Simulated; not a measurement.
# N2, PBE0: a self-consistent calculation at fixed positions

Program: an electronic-structure code (development build), plane waves with its own PAW datasets. The system is an isolated atom, molecule or cluster in a periodic box.

## Input

Lengths are in Å, energies in eV and positions fractional. Keys for the starting density, mixing and convergence are left out.

```yaml
crystal:
  lattice:
    - [8.892531, 0.0, 0.0]
    - [0.0, 9.635917, 0.0]
    - [0.0, 0.0, 8.768014]
  atoms:
    - { symbol: "N", position: [0.532940788, 0.558675998, 0.542429703], spin: 1.0 }
    - { symbol: "N", position: [0.467059212, 0.441324002, 0.457570297], spin: 1.0 }
kpoints:
  mp_grid: { grid: [1, 1, 1], shift: [0, 0, 0] }
magnetization:
  spin_polarized: true
scf:
  occupations: { method: fermi_dirac, width: 0.0329 }
hamiltonian:
  pseudopotentials: { kind: paw }
  xc: pbe0
basis:
  ecutwfc: 420
```

## Result

- Free energy: -762.7360 eV per cell, -381.3680 eV per atom (its zero depends on the PAW datasets)
- Energy extrapolated to zero smearing: -762.7360 eV per cell
- Valence electrons: 10
- k-points at the start of the run: 1
- Spin: collinear
- Total spin moment of the cell: about 0.0 μB

Electrons near each atom are the smooth valence density's integral over a sphere (radii in Å: N 1.02). The spheres may overlap, only waves up to 11 Å⁻¹ are summed, and the values aren't ionic charges. The spin moments are the program's own, from other spheres that don't overlap.

| Atom | Electrons | Spin moment, μB |
|---|---|---|
| N 1 | 4.46 | -0.63 |
| N 2 | 4.46 | 0.63 |

Long-wave Fourier components of the smooth valence density, as its integral over the cell times exp(-iG·r), in electrons:

| h k l | d, Å | Re | Im |
|---|---|---|---|
| 0 1 0 | 9.636 | -8.87 | 0.00 |
| 1 0 0 | 8.893 | -9.24 | 0.00 |
| 0 0 1 | 8.768 | -9.10 | 0.00 |
| 1 1 0 | 6.535 | 7.53 | 0.00 |
| 1 -1 0 | 6.535 | 8.90 | 0.00 |
| 0 1 1 | 6.485 | 7.20 | 0.00 |
| 0 1 -1 | 6.485 | 8.96 | 0.00 |
| 1 0 1 | 6.244 | 7.92 | 0.00 |
| 1 0 -1 | 6.244 | 8.92 | 0.00 |
| 1 1 1 | 5.240 | -5.61 | 0.00 |
| 1 1 -1 | 5.240 | -8.12 | 0.00 |
| 1 -1 1 | 5.240 | -8.49 | 0.00 |
| 1 -1 -1 | 5.240 | -7.74 | 0.00 |
| 0 2 0 | 4.818 | 6.08 | 0.00 |

This state isn't known to be the ground state.
